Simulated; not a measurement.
# Sr2Se2Br2, r2SCAN: a self-consistent calculation at fixed positions

Program: an electronic-structure code (development build), plane waves with its own PAW datasets. The cell is a known structure type with other elements put in, then strained and with its atoms displaced. It was generated, and needn't be a real material.

## Input

Lengths are in Å, energies in eV and positions fractional. Keys for the starting density, mixing and convergence are left out.

```yaml
crystal:
  lattice:
    - [4.485311, 0.069982, 0.063946]
    - [0.069982, 4.48684, -0.036032]
    - [0.107837, -0.060763, 7.814405]
  atoms:
    - { symbol: Sr, position: [0.242022, 0.274845, 0.172309] }
    - { symbol: Sr, position: [0.759794, 0.675821, 0.841355] }
    - { symbol: Se, position: [0.753182, 0.241915, 0.031001] }
    - { symbol: Se, position: [0.301166, 0.759296, 0.01219] }
    - { symbol: Br, position: [0.203858, 0.139524, 0.647318] }
    - { symbol: Br, position: [0.793022, 0.802223, 0.332593] }
kpoints:
  mp_grid: { grid: [4, 4, 3], shift: [0.5, 0.0, 0.0] }
magnetization:
  spin_polarized: false
scf:
  occupations: { method: cold, width: 0.0345 }
  lower_state_search: "off"
hamiltonian:
  pseudopotentials: { kind: paw }
  xc: r2scan
basis:
  ecutwfc: 500
```

## Result

- Free energy: -23655.7332 eV per cell, -3942.6222 eV per atom (its zero depends on the PAW datasets)
- Energy extrapolated to zero smearing: -23655.7334 eV per cell
- Valence electrons: 66
- k-points at the start of the run: 24
- Spin: not polarised

Electrons near each atom are the smooth valence density's integral over a sphere (radii in Å: Sr 1.40, Se 1.40, Br 1.40). The spheres may overlap, only waves up to 11 Å⁻¹ are summed, and the values aren't ionic charges.

| Atom | Electrons |
|---|---|
| Sr 1 | 8.51 |
| Sr 2 | 8.38 |
| Se 3 | 15.40 |
| Se 4 | 15.38 |
| Br 5 | 6.06 |
| Br 6 | 6.08 |

Long-wave Fourier components of the smooth valence density, as its integral over the cell times exp(-iG·r), in electrons:

| h k l | d, Å | Re | Im |
|---|---|---|---|
| 0 0 1 | 7.811 | 31.6 | -4.86 |
| 0 1 0 | 4.485 | 2.02 | 0.16 |
| 1 0 0 | 4.482 | -0.51 | 0.63 |
| 1 0 1 | 3.936 | -6.75 | 1.56 |
| 0 1 -1 | 3.917 | 2.20 | 0.88 |
| 0 0 2 | 3.906 | 15.0 | -6.64 |
| 0 1 1 | 3.862 | -8.03 | -0.36 |
| 1 0 -1 | 3.841 | -2.61 | 0.97 |
| 1 1 0 | 3.221 | 7.97 | -6.22 |
| 1 -1 0 | 3.122 | -7.26 | 1.24 |
| 1 1 1 | 2.987 | 23.4 | -5.48 |
| 1 0 2 | 2.987 | -14.8 | 0.28 |
| 0 1 -2 | 2.970 | 15.8 | 3.33 |
| 1 1 -1 | 2.969 | 13.5 | -2.25 |

This state isn't known to be the ground state.
